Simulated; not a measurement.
# Te2Ga2, r2SCAN: a self-consistent calculation at fixed positions

Program: an electronic-structure code (development build), plane waves with its own PAW datasets. The cell is a slab in vacuum. It was generated, and needn't be a real material.

## Input

Lengths are in Å, energies in eV and positions fractional. Keys for the starting density, mixing and convergence are left out.

```yaml
crystal:
  lattice:
    - [6.031431, 0.0, 0.0]
    - [-0.19932, 4.211597, 0.0]
    - [0.0, 0.0, 19.49765822]
  atoms:
    - { symbol: Te, position: [0.714405, 0.125577, 0.446633] }
    - { symbol: Te, position: [0.255019, 0.756637, 0.56405021] }
    - { symbol: Ga, position: [0.276808, 0.288545, 0.43594979] }
    - { symbol: Ga, position: [0.759777, 0.780903, 0.56382877] }
kpoints:
  mp_grid: { grid: [3, 4, 1], shift: [0.5, 0.5, 0.0] }
magnetization:
  spin_polarized: false
scf:
  occupations: { method: fermi_dirac }
  lower_state_search: "off"
hamiltonian:
  pseudopotentials: { kind: paw }
  xc: r2scan
efield:
  axis: 3
  dipole_correction: true
basis:
  ecutwfc: 500
```

## Result

- Free energy: -21568.9497 eV per cell, -5392.2374 eV per atom (its zero depends on the PAW datasets)
- Energy extrapolated to zero smearing: -21568.8976 eV per cell
- Valence electrons: 58
- k-points at the start of the run: 6
- Spin: not polarised

Electrons near each atom are the smooth valence density's integral over a sphere (radii in Å: Te 1.40, Ga 1.40). The spheres may overlap, only waves up to 11 Å⁻¹ are summed, and the values aren't ionic charges.

| Atom | Electrons |
|---|---|
| Te 1 | 14.02 |
| Te 2 | 13.95 |
| Ga 3 | 11.57 |
| Ga 4 | 11.62 |

Long-wave Fourier components of the smooth valence density, as the integral over the cell of the density times exp(-iG·r), in electrons:

| h k l | d, Å | Re | Im |
|---|---|---|---|
| 0 0 1 | 19.498 | -53.0 | 0.97 |
| 0 0 2 | 9.749 | 39.5 | -1.47 |
| 0 0 3 | 6.499 | -20.9 | 1.22 |
| 1 0 0 | 6.025 | -4.68 | -0.20 |
| 1 0 1 | 5.756 | 5.21 | 1.67 |
| 1 0 -1 | 5.756 | 3.45 | -1.97 |
| 1 0 2 | 5.125 | -4.88 | -2.25 |
| 1 0 -2 | 5.125 | -1.85 | 4.34 |
| 0 0 4 | 4.874 | 1.64 | -0.30 |
| 1 0 3 | 4.418 | 3.81 | 2.05 |
| 1 0 -3 | 4.418 | 0.21 | -6.30 |
| 0 1 0 | 4.212 | 8.32 | 3.53 |
| 0 1 1 | 4.117 | -23.0 | -3.80 |
| 0 1 -1 | 4.117 | 7.48 | -2.21 |

This state isn't known to be the ground state.
